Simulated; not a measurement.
# Ba2Zn2SSeO2, PBE: a self-consistent calculation at fixed positions

Program: an electronic-structure code (development build), plane waves with its own PAW datasets. The cell is a crystal's, with a point defect. It was generated, and needn't be a real material.

## Input

Lengths are in Å, energies in eV and positions fractional. Keys for the starting density, mixing and convergence are left out.

```yaml
crystal:
  lattice:
    - [3.967616, -0.06125, 0.028038]
    - [2.083169, -6.586879, 0.09616]
    - [-0.043293, 0.078184, -6.066206]
  atoms:
    - { symbol: Ba, position: [0.369129, 0.223882, 0.75793] }
    - { symbol: Ba, position: [0.618044, 0.803896, 0.242981] }
    - { symbol: Zn, position: [0.11777, 0.810197, 0.756867] }
    - { symbol: Zn, position: [0.9193, 0.176368, 0.238585] }
    - { symbol: S, position: [0.669566, 0.617836, 0.72281] }
    - { symbol: Se, position: [0.305006, 0.387982, 0.231223] }
    - { symbol: O, position: [0.969973, 0.020817, 0.920607] }
    - { symbol: O, position: [0.01712, 0.99629, 0.523309] }
kpoints:
  mp_grid: { grid: [5, 3, 3], shift: [0.0, 0.0, 0.5] }
magnetization:
  spin_polarized: false
scf:
  occupations: { method: fermi_dirac }
  lower_state_search: "off"
hamiltonian:
  pseudopotentials: { kind: paw }
  xc: pbe
total_charge: -1
basis:
  ecutwfc: 420
```

## Result

- Free energy: -26039.1512 eV per cell, -3254.8939 eV per atom (its zero depends on the PAW datasets)
- Energy extrapolated to zero smearing: -26039.1030 eV per cell
- Valence electrons: 79
- k-points at the start of the run: 23
- Spin: not polarised

Electrons near each atom are the smooth valence density's integral over a sphere (radii in Å: Ba 1.40, Zn 1.40, S 1.32, Se 1.40, O 0.95). The spheres may overlap, only waves up to 11 Å⁻¹ are summed, and the values aren't ionic charges.

| Atom | Electrons |
|---|---|
| Ba 1 | 7.48 |
| Ba 2 | 7.47 |
| Zn 3 | 12.62 |
| Zn 4 | 11.53 |
| S 5 | 5.48 |
| Se 6 | 15.23 |
| O 7 | 5.79 |
| O 8 | 5.66 |

Long-wave Fourier components of the smooth valence density, as its integral over the cell times exp(-iG·r), in electrons:

| h k l | d, Å | Re | Im |
|---|---|---|---|
| 0 1 0 | 6.552 | 9.13 | -6.62 |
| 0 0 1 | 6.064 | 2.13 | -5.86 |
| 0 1 -1 | 4.507 | 17.2 | -11.1 |
| 0 1 1 | 4.396 | -18.6 | 5.98 |
| 1 1 0 | 3.828 | 12.7 | 7.17 |
| 1 0 0 | 3.764 | 12.3 | -10.2 |
| 0 2 0 | 3.276 | -7.07 | 7.43 |
| 1 1 -1 | 3.268 | -1.11 | -4.82 |
| 1 1 1 | 3.208 | 0.44 | 9.28 |
| 1 0 -1 | 3.207 | -2.09 | -4.70 |
| 1 0 1 | 3.190 | 1.66 | 3.88 |
| 0 0 2 | 3.032 | -30.1 | -1.40 |
| 1 2 0 | 2.982 | 20.9 | -4.58 |
| 0 2 -1 | 2.913 | -5.78 | 0.69 |

This state isn't known to be the ground state.
